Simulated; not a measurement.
# V4Cl4O4, r2SCAN: a self-consistent calculation at fixed positions

Program: an electronic-structure code (development build), plane waves with its own PAW datasets. The cell matches entry 2106692 of the Crystallography Open Database, at 0.977 times its volume per atom.

## Input

Lengths are in Å, energies in eV and positions fractional. Keys for the starting density, mixing and convergence are left out.

```yaml
crystal:
  lattice:
    - [3.75079023, 3.27449941, 0.0]
    - [3.75079023, -3.27449941, 0.0]
    - [0.0, 0.0, 7.84887585]
  atoms:
    - { symbol: V, position: [0.25, 0.75, 0.1148] }
    - { symbol: V, position: [0.75, 0.25, 0.1148] }
    - { symbol: V, position: [0.25, 0.25, 0.8852] }
    - { symbol: V, position: [0.75, 0.75, 0.8852] }
    - { symbol: Cl, position: [0.0, 0.0, 0.3279] }
    - { symbol: Cl, position: [0.5, 0.5, 0.3279] }
    - { symbol: Cl, position: [0.0, 0.5, 0.6721] }
    - { symbol: Cl, position: [0.5, 0.0, 0.6721] }
    - { symbol: O, position: [0.0, 0.0, 0.9542] }
    - { symbol: O, position: [0.5, 0.5, 0.9542] }
    - { symbol: O, position: [0.0, 0.5, 0.0458] }
    - { symbol: O, position: [0.5, 0.0, 0.0458] }
kpoints:
  mp_grid: { grid: [4, 4, 3], shift: [0.5, 0.5, 0.5] }
magnetization:
  spin_polarized: true
scf:
  occupations: { method: fermi_dirac }
hamiltonian:
  pseudopotentials: { kind: paw }
  xc: r2scan
basis:
  ecutwfc: 500
```

## Result

- Free energy: -18292.8024 eV per cell, -1524.4002 eV per atom (its zero depends on the PAW datasets)
- Energy extrapolated to zero smearing: -18292.7922 eV per cell
- Valence electrons: 104
- k-points at the start of the run: 24 (the crystal's symmetry wasn't imposed)
- Spin: collinear
- Total spin moment of the cell: about 0.0 μB

Electrons near each atom are the smooth valence density's integral over a sphere (radii in Å: V 1.40, Cl 1.28, O 0.95). The spheres may overlap, only waves up to 11 Å⁻¹ are summed, and the values aren't ionic charges. The spin moments are the program's own, from other spheres that don't overlap.

| Atom | Electrons | Spin moment, μB |
|---|---|---|
| V 1 | 12.67 | 1.48 |
| V 2 | 12.67 | -1.48 |
| V 3 | 12.67 | 1.48 |
| V 4 | 12.67 | -1.48 |
| Cl 5 | 6.31 | 0.00 |
| Cl 6 | 6.31 | 0.00 |
| Cl 7 | 6.31 | 0.00 |
| Cl 8 | 6.31 | 0.00 |
| O 9 | 5.83 | 0.00 |
| O 10 | 5.83 | 0.00 |
| O 11 | 5.83 | 0.00 |
| O 12 | 5.83 | 0.00 |

Long-wave Fourier components of the smooth valence density, as its integral over the cell times exp(-iG·r), in electrons:

| h k l | d, Å | Re | Im |
|---|---|---|---|
| 0 0 1 | 7.849 | 45.9 | 0.00 |
| 0 0 2 | 3.924 | 11.6 | 0.00 |
| 1 1 1 | 3.384 | 0.00 | -32.5 |
| 1 1 -1 | 3.384 | 0.00 | 32.5 |
| 1 -1 1 | 3.022 | 0.00 | 14.2 |
| 1 -1 -1 | 3.022 | 0.00 | -14.2 |
| 1 1 2 | 2.712 | 0.00 | -11.6 |
| 1 1 -2 | 2.712 | 0.00 | 11.6 |
| 0 0 3 | 2.616 | 5.08 | 0.00 |
| 1 -1 2 | 2.514 | 0.00 | 45.6 |
| 1 -1 -2 | 2.514 | 0.00 | -45.6 |
| 2 0 0 | 2.467 | -2.88 | 0.00 |
| 0 2 0 | 2.467 | -2.86 | 0.00 |
| 0 2 1 | 2.353 | -10.3 | 0.00 |

This state isn't known to be the ground state.
